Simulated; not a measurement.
# PtCl6, PBE: a self-consistent calculation at fixed positions

Program: an electronic-structure code (development build), plane waves with its own PAW datasets. The system is an isolated atom, molecule or cluster in a periodic box.

## Input

Lengths are in Å, energies in eV and positions fractional. Keys for the starting density, mixing and convergence are left out.

```yaml
crystal:
  lattice:
    - [13.815531, 0.0, 0.0]
    - [0.0, 13.815531, 0.0]
    - [0.0, 0.0, 13.815531]
  atoms:
    - { symbol: Pt, position: [0.5, 0.5, 0.5], spin: 0.2857 }
    - { symbol: Cl, position: [0.676359637, 0.5, 0.5], spin: 0.2857 }
    - { symbol: Cl, position: [0.5, 0.676359637, 0.5], spin: 0.2857 }
    - { symbol: Cl, position: [0.323640363, 0.5, 0.5], spin: 0.2857 }
    - { symbol: Cl, position: [0.5, 0.323640363, 0.5], spin: 0.2857 }
    - { symbol: Cl, position: [0.5, 0.5, 0.676359637], spin: 0.2857 }
    - { symbol: Cl, position: [0.5, 0.5, 0.323640363], spin: 0.2857 }
kpoints:
  mp_grid: { grid: [1, 1, 1], shift: [0.0, 0.0, 0.0] }
magnetization:
  spin_polarized: true
scf:
  occupations: { method: fermi_dirac }
hamiltonian:
  pseudopotentials: { kind: paw }
  xc: pbe
basis:
  ecutwfc: 420
```

## Result

- Free energy: -19000.2564 eV per cell, -2714.3223 eV per atom (its zero depends on the PAW datasets)
- Energy extrapolated to zero smearing: -19000.0247 eV per cell
- Valence electrons: 60
- k-points at the start of the run: 1
- Spin: collinear
- Total spin moment of the cell: about 1.6 μB

Electrons near each atom are the smooth valence density's integral over a sphere (radii in Å: Pt 1.40, Cl 1.28). The spheres may overlap, only waves up to 11 Å⁻¹ are summed, and the values aren't ionic charges. The spin moments are the program's own, from other spheres that don't overlap.

| Atom | Electrons | Spin moment, μB |
|---|---|---|
| Pt 1 | 16.72 | 0.22 |
| Cl 2 | 6.02 | 0.17 |
| Cl 3 | 6.02 | 0.17 |
| Cl 4 | 6.02 | 0.17 |
| Cl 5 | 6.02 | 0.17 |
| Cl 6 | 6.02 | 0.17 |
| Cl 7 | 6.02 | 0.17 |

Long-wave Fourier components of the smooth valence density, as its integral over the cell times exp(-iG·r), in electrons:

| h k l | d, Å | Re | Im |
|---|---|---|---|
| 0 0 1 | 13.816 | -50.5 | 0.00 |
| 0 1 0 | 13.816 | -50.5 | 0.00 |
| 1 0 0 | 13.816 | -50.5 | 0.00 |
| 0 1 1 | 9.769 | 41.7 | 0.00 |
| 0 1 -1 | 9.769 | 41.7 | 0.00 |
| 1 0 1 | 9.769 | 41.7 | 0.00 |
| 1 0 -1 | 9.769 | 41.7 | 0.00 |
| 1 1 0 | 9.769 | 41.7 | 0.00 |
| 1 -1 0 | 9.769 | 41.7 | 0.00 |
| 1 1 1 | 7.976 | -33.4 | 0.00 |
| 1 1 -1 | 7.976 | -33.4 | 0.00 |
| 1 -1 1 | 7.976 | -33.4 | 0.00 |
| 1 -1 -1 | 7.976 | -33.4 | 0.00 |
| 0 0 2 | 6.908 | 33.0 | 0.00 |

This state isn't known to be the ground state.
